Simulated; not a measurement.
# WCu2S4, PBE: a self-consistent calculation at fixed positions

Program: an electronic-structure code (development build), plane waves with its own PAW datasets. The cell is strained, with displaced atoms. It was generated, and needn't be a real material.

## Input

Lengths are in Å, energies in eV and positions fractional. Keys for the starting density, mixing and convergence are left out.

```yaml
crystal:
  lattice:
    - [-0.000866, 5.391094, 0.000711]
    - [5.388591, -0.000866, -0.002182]
    - [2.695881, 2.694457, -4.979093]
  atoms:
    - { symbol: W, position: [0.000737, 0.047359, 0.946285] }
    - { symbol: Cu, position: [0.03272, 0.488855, 0.982566] }
    - { symbol: Cu, position: [0.50534, 0.962884, 0.016751] }
    - { symbol: S, position: [0.332216, 0.370216, 0.769454] }
    - { symbol: S, position: [0.604736, 0.127317, 0.249503] }
    - { symbol: S, position: [0.863478, 0.879139, 0.740281] }
    - { symbol: S, position: [0.1507, 0.620262, 0.259922] }
kpoints:
  mp_grid: { grid: [4, 4, 4], shift: [0.0, 0.0, 0.5] }
magnetization:
  spin_polarized: false
scf:
  occupations: { method: fermi_dirac }
  lower_state_search: "off"
hamiltonian:
  pseudopotentials: { kind: paw }
  xc: pbe
basis:
  ecutwfc: 420
```

## Result

- Free energy: -27243.6309 eV per cell, -3891.9473 eV per atom (its zero depends on the PAW datasets)
- Energy extrapolated to zero smearing: -27243.6291 eV per cell
- Valence electrons: 76
- k-points at the start of the run: 32
- Spin: not polarised

Electrons near each atom are the smooth valence density's integral over a sphere (radii in Å: W 1.40, Cu 1.40, S 1.32). The spheres may overlap, only waves up to 11 Å⁻¹ are summed, and the values aren't ionic charges.

| Atom | Electrons |
|---|---|
| W 1 | 12.93 |
| Cu 2 | 19.18 |
| Cu 3 | 19.18 |
| S 4 | 6.13 |
| S 5 | 5.37 |
| S 6 | 5.54 |
| S 7 | 5.31 |

Long-wave Fourier components of the smooth valence density, as its integral over the cell times exp(-iG·r), in electrons:

| h k l | d, Å | Re | Im |
|---|---|---|---|
| 0 0 1 | 4.978 | 43.9 | 3.49 |
| 1 0 0 | 4.741 | 9.94 | -4.24 |
| 0 1 1 | 4.741 | 10.3 | -0.91 |
| 1 0 1 | 4.740 | 8.91 | 5.29 |
| 0 1 0 | 4.737 | 9.60 | -0.64 |
| 1 -1 0 | 3.812 | -21.9 | 12.6 |
| 1 1 1 | 3.811 | -22.6 | -2.08 |
| 1 -1 -1 | 3.028 | -19.5 | -2.74 |
| 1 1 2 | 3.026 | -22.0 | -8.90 |
| 1 -1 1 | 3.025 | -22.5 | 22.6 |
| 1 1 0 | 3.025 | -22.6 | 7.24 |
| 0 1 2 | 2.827 | 7.16 | -1.85 |
| 1 0 -1 | 2.827 | 5.49 | -8.93 |
| 1 0 2 | 2.826 | 6.72 | 8.43 |

This state isn't known to be the ground state.
